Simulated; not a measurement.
# Sn2Rh4, r2SCAN: a self-consistent calculation at fixed positions

Program: an electronic-structure code (development build), plane waves with its own PAW datasets. The cell is a known structure type with other elements put in, at an estimated volume. It was generated, and needn't be a real material.

## Input

Lengths are in Å, energies in eV and positions fractional. Keys for the starting density, mixing and convergence are left out.

```yaml
crystal:
  lattice:
    - [0.0, 3.722637, 3.722637]
    - [3.722637, 0.0, 3.722637]
    - [3.722637, 3.722637, 0.0]
  atoms:
    - { symbol: Sn, position: [0.0, 0.0, 0.0] }
    - { symbol: Sn, position: [0.25, 0.25, 0.25] }
    - { symbol: Rh, position: [0.625, 0.625, 0.625] }
    - { symbol: Rh, position: [0.125, 0.625, 0.625] }
    - { symbol: Rh, position: [0.625, 0.625, 0.125] }
    - { symbol: Rh, position: [0.625, 0.125, 0.625] }
kpoints:
  mp_grid: { grid: [4, 4, 4], shift: [0.0, 0.0, 0.0] }
magnetization:
  spin_polarized: false
scf:
  occupations: { method: fermi_dirac }
  lower_state_search: "off"
hamiltonian:
  pseudopotentials: { kind: paw }
  xc: r2scan
basis:
  ecutwfc: 500
```

## Result

- Free energy: -37737.8308 eV per cell, -6289.6385 eV per atom (its zero depends on the PAW datasets)
- Energy extrapolated to zero smearing: -37737.6935 eV per cell
- Valence electrons: 96
- k-points at the start of the run: 8
- Spin: not polarised

Electrons near each atom are the smooth valence density's integral over a sphere (radii in Å: Sn 1.40, Rh 1.40). The spheres may overlap, only waves up to 11 Å⁻¹ are summed, and the values aren't ionic charges.

| Atom | Electrons |
|---|---|
| Sn 1 | 12.15 |
| Sn 2 | 12.15 |
| Rh 3 | 16.36 |
| Rh 4 | 16.36 |
| Rh 5 | 16.36 |
| Rh 6 | 16.36 |

Long-wave Fourier components of the smooth valence density, as the integral over the cell of the density times exp(-iG·r), in electrons:

| h k l | d, Å | Re | Im |
|---|---|---|---|
| 0 1 0 | 4.298 | -8.61 | 8.61 |
| 1 0 0 | 4.298 | -8.61 | 8.61 |
| 0 0 1 | 4.298 | -8.61 | 8.61 |
| 1 1 1 | 4.298 | -8.61 | -8.61 |
| 1 -1 0 | 2.632 | 14.3 | 0.00 |
| 0 1 -1 | 2.632 | 14.3 | 0.00 |
| 1 0 -1 | 2.632 | 14.3 | 0.00 |
| 1 2 1 | 2.632 | 14.3 | 0.00 |
| 2 1 1 | 2.632 | 14.3 | 0.00 |
| 1 1 2 | 2.632 | 14.3 | 0.00 |
| 0 2 1 | 2.245 | 17.2 | 17.2 |
| 1 1 -1 | 2.245 | 17.2 | -17.2 |
| 1 2 0 | 2.245 | 17.2 | 17.2 |
| 1 -1 1 | 2.245 | 17.2 | -17.2 |

This state isn't known to be the ground state.
